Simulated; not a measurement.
# RhCs2F6, PBEsol +U with spin-orbit coupling: a self-consistent calculation at fixed positions

Program: an electronic-structure code (development build), plane waves with its own PAW datasets. The cell is a known structure type with other elements put in, at an estimated volume. It was generated, and needn't be a real material.

## Input

Lengths are in Å, energies in eV and positions fractional. Keys for the starting density, mixing and convergence are left out.

```yaml
crystal:
  lattice:
    - [0.0, 4.50499736, 4.50499736]
    - [4.50499736, 0.0, 4.50499736]
    - [4.50499736, 4.50499736, 0.0]
  atoms:
    - { symbol: Rh, position: [0.0, 0.0, 0.0] }
    - { symbol: Cs, position: [0.25, 0.25, 0.25] }
    - { symbol: Cs, position: [0.75, 0.75, 0.75] }
    - { symbol: F, position: [0.788790696, 0.211209304, 0.211209304] }
    - { symbol: F, position: [0.211209304, 0.788790696, 0.788790696] }
    - { symbol: F, position: [0.211209304, 0.788790696, 0.211209304] }
    - { symbol: F, position: [0.788790696, 0.211209304, 0.788790696] }
    - { symbol: F, position: [0.211209304, 0.211209304, 0.788790696] }
    - { symbol: F, position: [0.788790696, 0.788790696, 0.211209304] }
kpoints:
  mp_grid: { grid: [4, 4, 4], shift: [0.0, 0.0, 0.0] }
magnetization:
  noncollinear: true
  spin_orbit: true
scf:
  occupations: { method: fermi_dirac }
hamiltonian:
  pseudopotentials: { kind: paw_fr }
  xc: pbesol
  hubbard:
    projectors: all-electron-ortho-atomic
    sites: [{ species: Rh, l: d, u_eff: 1.69 }]
basis:
  ecutwfc: 420
```

## Result

- Free energy: -22325.4849 eV per cell, -2480.6094 eV per atom (its zero depends on the PAW datasets)
- Energy extrapolated to zero smearing: -22325.4036 eV per cell
- Valence electrons: 77
- k-points at the start of the run: 8
- Spin: spinor wavefunctions, with every site's spin moment under 0.01 μB

Electrons near each atom are the smooth valence density's integral over a sphere (radii in Å: Rh 1.40, Cs 1.40, F 0.96). The spheres may overlap, only waves up to 11 Å⁻¹ are summed, and the values aren't ionic charges.

| Atom | Electrons |
|---|---|
| Rh 1 | 17.22 |
| Cs 2 | 6.68 |
| Cs 3 | 6.68 |
| F 4 | 6.69 |
| F 5 | 6.69 |
| F 6 | 6.69 |
| F 7 | 6.69 |
| F 8 | 6.69 |
| F 9 | 6.69 |

Eigenvalues of the Hubbard occupation matrices (spin and orbital together):

- Rh 1 4d: 0.41 0.41 0.41 0.41 0.71 0.71 0.99 0.99 0.99 0.99

Long-wave Fourier components of the smooth valence density, as the integral over the cell of the density times exp(-iG·r), in electrons:

| h k l | d, Å | Re | Im |
|---|---|---|---|
| 0 0 1 | 5.202 | 23.4 | 0.00 |
| 0 1 0 | 5.202 | 23.4 | 0.00 |
| 1 0 0 | 5.202 | 23.4 | 0.00 |
| 1 1 1 | 5.202 | 23.4 | 0.00 |
| 0 1 1 | 4.505 | 16.8 | 0.00 |
| 1 0 1 | 4.505 | 16.8 | 0.00 |
| 1 1 0 | 4.505 | 16.8 | 0.00 |
| 0 1 -1 | 3.186 | 8.98 | 0.00 |
| 1 0 -1 | 3.186 | 8.98 | 0.00 |
| 1 1 2 | 3.186 | 8.98 | 0.00 |
| 1 -1 0 | 3.186 | 8.98 | 0.00 |
| 1 2 1 | 3.186 | 8.98 | 0.00 |
| 2 1 1 | 3.186 | 8.98 | 0.00 |
| 0 1 2 | 2.717 | 7.64 | 0.00 |

A later search on this cell and these settings reached a state 17 meV per atom lower, so the state above isn't the ground state.
